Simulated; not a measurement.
# La, a composed functional: a self-consistent calculation at fixed positions

Program: an electronic-structure code (development build), plane waves with its own PAW datasets. The cell is a known structure type with other elements put in, at an estimated volume. It was generated, and needn't be a real material.

## Input

Lengths are in Å, energies in eV and positions fractional. Keys for the starting density, mixing and convergence are left out.

```yaml
crystal:
  lattice:
    - [0.0, 2.598605, 2.598605]
    - [2.598605, 0.0, 2.598605]
    - [2.598605, 2.598605, 0.0]
  atoms:
    - { symbol: La, position: [0.0, 0.0, 0.0] }
kpoints:
  mp_grid: { grid: [6, 6, 6], shift: [0.0, 0.0, 0.0] }
magnetization:
  spin_polarized: false
scf:
  occupations: { method: fermi_dirac }
  lower_state_search: "off"
hamiltonian:
  pseudopotentials: { kind: paw }
  xc: { exchange: r2scan, correlation: pbe }
basis:
  ecutwfc: 500
```

## Result

- Free energy: -6263.9362 eV per cell, -6263.9362 eV per atom (its zero depends on the PAW datasets)
- Energy extrapolated to zero smearing: -6263.9097 eV per cell
- Valence electrons: 11
- k-points at the start of the run: 16
- Spin: not polarised

Electrons near each atom are the smooth valence density's integral over a sphere (radii in Å: La 1.40). The spheres may overlap, only waves up to 11 Å⁻¹ are summed, and the values aren't ionic charges.

| Atom | Electrons |
|---|---|
| La 1 | 8.29 |

Long-wave Fourier components of the smooth valence density, as its integral over the cell times exp(-iG·r), in electrons:

| h k l | d, Å | Re | Im |
|---|---|---|---|
| 0 0 1 | 3.001 | 3.91 | 0.00 |
| 0 1 0 | 3.001 | 3.91 | 0.00 |
| 1 0 0 | 3.001 | 3.91 | 0.00 |
| 1 1 1 | 3.001 | 3.91 | 0.00 |
| 0 1 1 | 2.599 | 2.98 | 0.00 |
| 1 0 1 | 2.599 | 2.98 | 0.00 |
| 1 1 0 | 2.599 | 2.98 | 0.00 |
| 0 1 -1 | 1.837 | 0.96 | 0.00 |
| 1 0 -1 | 1.837 | 0.96 | 0.00 |
| 1 1 2 | 1.837 | 0.96 | 0.00 |
| 1 -1 0 | 1.837 | 0.96 | 0.00 |
| 1 2 1 | 1.837 | 0.96 | 0.00 |
| 2 1 1 | 1.837 | 0.96 | 0.00 |
| 0 1 2 | 1.567 | 0.20 | 0.00 |

This state isn't known to be the ground state.
